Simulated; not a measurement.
# Ba2S6Ta2, PBE: a self-consistent calculation at fixed positions

Program: an electronic-structure code (development build), plane waves with its own PAW datasets. The cell is a slab in vacuum. It was generated, and needn't be a real material.

## Input

Lengths are in Å, energies in eV and positions fractional. Keys for the starting density, mixing and convergence are left out.

```yaml
crystal:
  lattice:
    - [6.79265, 0.0, 0.0]
    - [-0.004848, -5.513903, 0.0]
    - [0.0, 0.0, 22.8562461]
  atoms:
    - { symbol: Ba, position: [0.5634, 0.730509, 0.4349319] }
    - { symbol: Ba, position: [0.053432, 0.29147, 0.51805945] }
    - { symbol: S, position: [0.29079, 0.253938, 0.39288654] }
    - { symbol: S, position: [0.055833, 0.756203, 0.42287007] }
    - { symbol: S, position: [0.80296, 0.295737, 0.3861563] }
    - { symbol: S, position: [0.317989, 0.777114, 0.55900673] }
    - { symbol: S, position: [0.571064, 0.229946, 0.51447944] }
    - { symbol: S, position: [0.805424, 0.782067, 0.56908587] }
    - { symbol: Ta, position: [0.565275, 0.01, 0.6138437] }
    - { symbol: Ta, position: [0.576579, 0.543534, 0.61052384] }
kpoints:
  mp_grid: { grid: [3, 3, 1], shift: [0.5, 0.5, 0.0] }
magnetization:
  spin_polarized: false
scf:
  occupations: { method: fermi_dirac }
hamiltonian:
  pseudopotentials: { kind: paw }
  xc: pbe
basis:
  ecutwfc: 420
```

## Result

- Free energy: -37177.3722 eV per cell, -3717.7372 eV per atom (its zero depends on the PAW datasets)
- Energy extrapolated to zero smearing: -37177.1527 eV per cell
- Valence electrons: 82
- k-points at the start of the run: 5
- Spin: not polarised

Electrons near each atom are the smooth valence density's integral over a sphere (radii in Å: Ba 1.40, S 1.32, Ta 1.40). The spheres may overlap, only waves up to 11 Å⁻¹ are summed, and the values aren't ionic charges.

| Atom | Electrons |
|---|---|
| Ba 1 | 7.32 |
| Ba 2 | 7.31 |
| S 3 | 4.91 |
| S 4 | 4.95 |
| S 5 | 4.92 |
| S 6 | 5.37 |
| S 7 | 5.24 |
| S 8 | 5.60 |
| Ta 9 | 11.29 |
| Ta 10 | 11.28 |

Long-wave Fourier components of the smooth valence density, as its integral over the cell times exp(-iG·r), in electrons:

| h k l | d, Å | Re | Im |
|---|---|---|---|
| 0 0 1 | 22.856 | -69.2 | 8.54 |
| 0 0 2 | 11.428 | 37.6 | -12.8 |
| 0 0 3 | 7.619 | -2.90 | 11.3 |
| 1 0 0 | 6.793 | -19.6 | 10.5 |
| 1 0 1 | 6.511 | 8.82 | -20.2 |
| 1 0 -1 | 6.511 | 20.8 | 4.48 |
| 1 0 2 | 5.839 | 5.53 | 19.2 |
| 1 0 -2 | 5.839 | -12.0 | -16.2 |
| 0 0 4 | 5.714 | -20.3 | -6.03 |
| 0 1 0 | 5.514 | -1.25 | 2.34 |
| 0 1 1 | 5.360 | -3.79 | -0.14 |
| 0 1 -1 | 5.360 | 6.06 | -4.30 |
| 1 0 3 | 5.070 | -15.8 | -8.53 |
| 1 0 -3 | 5.070 | -1.51 | 18.4 |

This state isn't known to be the ground state.
